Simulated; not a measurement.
# P2Sr2Re2, r2SCAN +U: a self-consistent calculation at fixed positions

Program: an electronic-structure code (development build), plane waves with its own PAW datasets. The cell is a known structure type with other elements put in, at an estimated volume. It was generated, and needn't be a real material.

## Input

Lengths are in Å, energies in eV and positions fractional. Keys for the starting density, mixing and convergence are left out.

```yaml
crystal:
  lattice:
    - [4.3010648, 0.0, 0.0]
    - [-2.1505319, 3.72483537, 0.0]
    - [0.0, 0.0, 8.02852345]
  atoms:
    - { symbol: P, position: [0.3333, 0.6667, 0.25] }
    - { symbol: P, position: [0.6666, 0.3333, 0.75] }
    - { symbol: Sr, position: [0.0, 0.0, 0.0] }
    - { symbol: Sr, position: [0.0, 0.0, 0.5] }
    - { symbol: Re, position: [0.3333, 0.6667, 0.75] }
    - { symbol: Re, position: [0.6666, 0.3333, 0.25] }
kpoints:
  mp_grid: { grid: [5, 5, 3], shift: [0.0, 0.0, 0.5] }
magnetization:
  spin_polarized: false
scf:
  occupations: { method: fermi_dirac }
  lower_state_search: "off"
hamiltonian:
  pseudopotentials: { kind: paw }
  xc: r2scan
  hubbard:
    projectors: all-electron-ortho-atomic
    sites: [{ species: Re, l: d, u_eff: 3.92 }]
basis:
  ecutwfc: 500
```

## Result

- Free energy: -30381.5526 eV per cell, -5063.5921 eV per atom (its zero depends on the PAW datasets)
- Energy extrapolated to zero smearing: -30381.5102 eV per cell
- Valence electrons: 60
- k-points at the start of the run: 18
- Spin: not polarised

Electrons near each atom are the smooth valence density's integral over a sphere (radii in Å: P 1.39, Sr 1.40, Re 1.40). The spheres may overlap, only waves up to 11 Å⁻¹ are summed, and the values aren't ionic charges.

| Atom | Electrons |
|---|---|
| P 1 | 4.72 |
| P 2 | 4.72 |
| Sr 3 | 8.15 |
| Sr 4 | 8.15 |
| Re 5 | 13.72 |
| Re 6 | 13.72 |

Eigenvalues of the Hubbard occupation matrices (for one spin):

- Re 5 5d: 0.52 0.52 0.75 0.75 0.82
- Re 6 5d: 0.52 0.52 0.75 0.75 0.82

Long-wave Fourier components of the smooth valence density, as its integral over the cell times exp(-iG·r), in electrons:

| h k l | d, Å | Re | Im |
|---|---|---|---|
| 0 0 2 | 4.014 | -14.3 | 0.00 |
| 0 1 0 | 3.725 | -1.20 | 0.00 |
| 1 0 0 | 3.725 | -1.20 | 0.00 |
| 1 -1 0 | 3.725 | -1.20 | 0.00 |
| 0 1 1 | 3.379 | -12.4 | 0.00 |
| 0 1 -1 | 3.379 | 12.4 | 0.00 |
| 1 0 1 | 3.379 | 12.4 | 0.00 |
| 1 0 -1 | 3.379 | -12.4 | 0.00 |
| 1 -1 1 | 3.379 | -12.4 | 0.00 |
| 1 -1 -1 | 3.379 | 12.4 | 0.00 |
| 0 1 2 | 2.730 | 17.0 | 0.00 |
| 0 1 -2 | 2.730 | 17.0 | 0.00 |
| 1 0 2 | 2.730 | 17.0 | 0.00 |
| 1 0 -2 | 2.730 | 17.0 | 0.00 |

A later search on this cell and these settings reached a state 3.7 meV per atom lower, so the state above isn't the ground state.
